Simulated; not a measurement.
# CsMg4As2, r2SCAN: a self-consistent calculation at fixed positions

Program: an electronic-structure code (development build), plane waves with its own PAW datasets. The cell is a crystal's, with a point defect. It was generated, and needn't be a real material.

## Input

Lengths are in Å, energies in eV and positions fractional. Keys for the starting density, mixing and convergence are left out.

```yaml
crystal:
  lattice:
    - [4.199338, 0.008723, -0.017365]
    - [0.008723, 4.036759, -0.001362]
    - [-0.043926, -0.003445, 10.429507]
  atoms:
    - { symbol: Cs, position: [0.025308, 0.97733, 0.498109] }
    - { symbol: Mg, position: [0.96551, 0.585775, 0.152843] }
    - { symbol: Mg, position: [0.481584, 0.966432, 0.139535] }
    - { symbol: Mg, position: [0.988095, 0.555444, 0.842633] }
    - { symbol: Mg, position: [0.524968, 0.006802, 0.833706] }
    - { symbol: As, position: [0.523628, 0.448111, 0.731339] }
    - { symbol: As, position: [0.022176, 0.950977, 0.999057] }
kpoints:
  mp_grid: { grid: [4, 5, 2], shift: [0.0, 0.0, 0.0] }
magnetization:
  spin_polarized: false
scf:
  occupations: { method: fermi_dirac, width: 0.0273 }
  lower_state_search: "off"
hamiltonian:
  pseudopotentials: { kind: paw }
  xc: r2scan
basis:
  ecutwfc: 500
```

## Result

- Free energy: -23120.1676 eV per cell, -3302.8811 eV per atom (its zero depends on the PAW datasets)
- Energy extrapolated to zero smearing: -23120.1632 eV per cell
- Valence electrons: 79
- k-points at the start of the run: 22
- Spin: not polarised

Electrons near each atom are the smooth valence density's integral over a sphere (radii in Å: Cs 1.40, Mg 1.40, As 1.40). The spheres may overlap, only waves up to 11 Å⁻¹ are summed, and the values aren't ionic charges.

| Atom | Electrons |
|---|---|
| Cs 1 | 6.69 |
| Mg 2 | 9.25 |
| Mg 3 | 9.09 |
| Mg 4 | 9.48 |
| Mg 5 | 9.60 |
| As 6 | 14.59 |
| As 7 | 14.62 |

Long-wave Fourier components of the smooth valence density, as its integral over the cell times exp(-iG·r), in electrons:

| h k l | d, Å | Re | Im |
|---|---|---|---|
| 0 0 1 | 10.429 | 26.5 | 15.4 |
| 0 0 2 | 5.215 | -6.21 | -3.96 |
| 1 0 0 | 4.199 | 4.69 | 2.04 |
| 0 1 0 | 4.037 | 5.98 | 8.65 |
| 1 0 -1 | 3.907 | 11.1 | 12.3 |
| 1 0 1 | 3.884 | 5.83 | -11.8 |
| 0 1 -1 | 3.765 | 2.61 | 18.7 |
| 0 1 1 | 3.764 | 15.3 | -2.68 |
| 0 0 3 | 3.476 | -17.6 | -14.5 |
| 1 0 -2 | 3.284 | 24.7 | -8.40 |
| 1 0 2 | 3.257 | 23.6 | -1.28 |
| 0 1 -2 | 3.193 | 21.0 | 3.25 |
| 0 1 2 | 3.191 | 25.4 | 6.08 |
| 1 1 0 | 2.916 | -4.20 | 6.70 |

This state isn't known to be the ground state.
